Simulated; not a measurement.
# Pd2C, PBE: a self-consistent calculation at fixed positions

Program: an electronic-structure code (development build), plane waves with its own PAW datasets. The cell is a known structure type with other elements put in, at an estimated volume. It was generated, and needn't be a real material.

## Input

Lengths are in Å, energies in eV and positions fractional. Keys for the starting density, mixing and convergence are left out.

```yaml
crystal:
  lattice:
    - [0.0, 3.637363, 0.0]
    - [3.637363, 0.0, 0.0]
    - [1.818681, 1.818681, -2.746909]
  atoms:
    - { symbol: Pd, position: [0.75, 0.25, 0.5] }
    - { symbol: Pd, position: [0.25, 0.75, 0.5] }
    - { symbol: C, position: [0.0, 0.0, 0.0] }
kpoints:
  mp_grid: { grid: [6, 6, 7], shift: [0.0, 0.0, 0.0] }
magnetization:
  spin_polarized: false
scf:
  occupations: { method: gaussian, width: 0.0127 }
  lower_state_search: "off"
hamiltonian:
  pseudopotentials: { kind: paw }
  xc: pbe
basis:
  ecutwfc: 420
```

## Result

- Free energy: -14193.9801 eV per cell, -4731.3267 eV per atom (its zero depends on the PAW datasets)
- Energy extrapolated to zero smearing: -14193.9801 eV per cell
- Valence electrons: 40
- k-points at the start of the run: 76
- Spin: not polarised

Electrons near each atom are the smooth valence density's integral over a sphere (radii in Å: Pd 1.40, C 1.06). The spheres may overlap, only waves up to 11 Å⁻¹ are summed, and the values aren't ionic charges.

| Atom | Electrons |
|---|---|
| Pd 1 | 17.63 |
| Pd 2 | 17.63 |
| C 3 | 3.57 |

Long-wave Fourier components of the smooth valence density, as its integral over the cell times exp(-iG·r), in electrons:

| h k l | d, Å | Re | Im |
|---|---|---|---|
| 0 1 0 | 3.033 | 2.27 | 0.00 |
| 0 1 1 | 3.033 | 2.27 | 0.00 |
| 1 0 0 | 3.033 | 2.27 | 0.00 |
| 1 0 1 | 3.033 | 2.27 | 0.00 |
| 0 0 1 | 2.747 | -19.5 | 0.00 |
| 1 1 1 | 2.572 | -18.4 | 0.00 |
| 1 -1 0 | 2.572 | -18.4 | 0.00 |
| 1 1 0 | 1.877 | 14.3 | 0.00 |
| 1 1 2 | 1.877 | 14.3 | 0.00 |
| 1 -1 1 | 1.877 | 14.3 | 0.00 |
| 1 -1 -1 | 1.877 | 14.3 | 0.00 |
| 0 2 1 | 1.819 | 13.5 | 0.00 |
| 2 0 1 | 1.819 | 13.5 | 0.00 |
| 0 1 2 | 1.636 | 0.52 | 0.00 |

This state isn't known to be the ground state.
